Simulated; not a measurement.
# TlMn3N, HSE06: a self-consistent calculation at fixed positions

Program: an electronic-structure code (development build), plane waves with its own PAW datasets. The cell is a known structure type with other elements put in, then strained and with its atoms displaced. It was generated, and needn't be a real material.

## Input

Lengths are in Å, energies in eV and positions fractional. Keys for the starting density, mixing and convergence are left out.

```yaml
crystal:
  lattice:
    - [4.351928, 0.003876, 0.0364]
    - [0.003876, 4.297382, 0.051922]
    - [0.0364, 0.051922, 4.364497]
  atoms:
    - { symbol: Tl, position: [0.999176, 0.976956, 0.983025], spin: 0.0 }
    - { symbol: Mn, position: [0.005381, 0.535394, 0.508239], spin: 4.5 }
    - { symbol: Mn, position: [0.490433, 0.996187, 0.497257], spin: -4.5 }
    - { symbol: Mn, position: [0.495703, 0.506572, 0.978761], spin: 4.5 }
    - { symbol: "N", position: [0.51577, 0.493577, 0.504622], spin: 0.0 }
kpoints:
  mp_grid: { grid: [3, 3, 3], shift: [0, 0, 0] }
magnetization:
  spin_polarized: true
scf:
  occupations: { method: gaussian, width: 0.1687 }
hamiltonian:
  pseudopotentials: { kind: paw }
  xc: hse06
basis:
  ecutwfc: 420
```

## Result

The hybrid ran on the mesh above. Its free energy and density were then corrected to a 4×4×4 mesh, by adding the change that a PBE run showed between the two meshes.

- Free energy: -23526.2386 eV per cell, -4705.2477 eV per atom (its zero depends on the PAW datasets)
- Valence electrons: 63
- k-points at the start of the run: 14
- Spin: collinear
- Total spin moment of the cell: about 3.7 μB

Electrons near each atom are the smooth valence density's integral over a sphere (radii in Å: Tl 1.40, Mn 1.40, N 1.02). The spheres may overlap, only waves up to 11 Å⁻¹ are summed, and the values aren't ionic charges. The spin moments are the program's own, from other spheres that don't overlap.

| Atom | Electrons | Spin moment, μB |
|---|---|---|
| Tl 1 | 11.47 | -0.11 |
| Mn 2 | 14.11 | 3.83 |
| Mn 3 | 14.11 | -4.01 |
| Mn 4 | 14.11 | 3.77 |
| N 5 | 4.87 | -0.12 |

Long-wave Fourier components of the smooth valence density, as its integral over the cell times exp(-iG·r), in electrons:

| h k l | d, Å | Re | Im |
|---|---|---|---|
| 0 0 1 | 4.363 | -7.21 | 3.21 |
| 1 0 0 | 4.351 | -7.02 | -1.02 |
| 0 1 0 | 4.296 | -6.78 | 4.70 |
| 1 0 1 | 3.107 | 0.21 | 0.37 |
| 0 1 1 | 3.099 | -0.37 | -2.45 |
| 1 1 0 | 3.060 | 0.44 | 2.47 |
| 1 0 -1 | 3.056 | 0.08 | 0.42 |
| 1 -1 0 | 3.055 | 0.19 | -3.11 |
| 0 1 -1 | 3.025 | 0.07 | 0.49 |
| 1 1 1 | 2.540 | 29.7 | 0.91 |
| 1 -1 -1 | 2.509 | 29.6 | 0.75 |
| 1 -1 1 | 2.496 | 29.7 | 3.89 |
| 1 1 -1 | 2.472 | 29.4 | -2.25 |
| 0 0 2 | 2.182 | 31.0 | 2.40 |

This state isn't known to be the ground state.
